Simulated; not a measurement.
# LaN, a composed functional: a self-consistent calculation at fixed positions

Program: an electronic-structure code (development build), plane waves with its own PAW datasets. The cell is a known structure type with other elements put in, then strained and with its atoms displaced. It was generated, and needn't be a real material.

## Input

Lengths are in Å, energies in eV and positions fractional. Keys for the starting density, mixing and convergence are left out.

```yaml
crystal:
  lattice:
    - [-0.02775, 2.532796, 2.555472]
    - [2.542814, -6.5e-05, 2.527787]
    - [2.526626, 2.488921, 0.016124]
  atoms:
    - { symbol: La, position: [0.960555, 0.001153, 0.067956] }
    - { symbol: "N", position: [0.489888, 0.510806, 0.541187] }
kpoints:
  mp_grid: { grid: [6, 6, 6], shift: [0.5, 0.0, 0.5] }
magnetization:
  spin_polarized: false
scf:
  occupations: { method: fermi_dirac }
  lower_state_search: "off"
hamiltonian:
  pseudopotentials: { kind: paw }
  xc: { exchange: { b88: 0.9, rpbe: 0.1 }, correlation: pbe }
basis:
  ecutwfc: 420
```

## Result

- Free energy: -6660.3186 eV per cell, -3330.1593 eV per atom (its zero depends on the PAW datasets)
- Energy extrapolated to zero smearing: -6660.3111 eV per cell
- Valence electrons: 16
- k-points at the start of the run: 108
- Spin: not polarised

Electrons near each atom are the smooth valence density's integral over a sphere (radii in Å: La 1.40, N 1.02). The spheres may overlap, only waves up to 11 Å⁻¹ are summed, and the values aren't ionic charges.

| Atom | Electrons |
|---|---|
| La 1 | 8.45 |
| N 2 | 4.85 |

Long-wave Fourier components of the smooth valence density, as its integral over the cell times exp(-iG·r), in electrons:

| h k l | d, Å | Re | Im |
|---|---|---|---|
| 1 0 0 | 2.961 | 0.37 | 0.77 |
| 1 1 1 | 2.918 | 0.49 | 0.18 |
| 0 1 0 | 2.918 | 0.45 | 0.21 |
| 0 0 1 | 2.893 | 0.17 | -0.72 |
| 0 1 1 | 2.548 | 5.58 | -2.22 |
| 1 1 0 | 2.533 | 5.87 | 0.66 |
| 1 0 1 | 2.510 | 5.75 | -1.09 |
| 1 -1 0 | 1.804 | 2.45 | 0.43 |
| 1 0 -1 | 1.800 | 2.20 | 1.04 |
| 2 1 1 | 1.799 | 2.43 | -0.27 |
| 1 2 1 | 1.793 | 2.32 | -0.68 |
| 1 1 2 | 1.773 | 1.98 | -1.22 |
| 0 1 -1 | 1.768 | 2.21 | 0.60 |
| 1 -1 -1 | 1.545 | -0.82 | -0.27 |

This state isn't known to be the ground state.
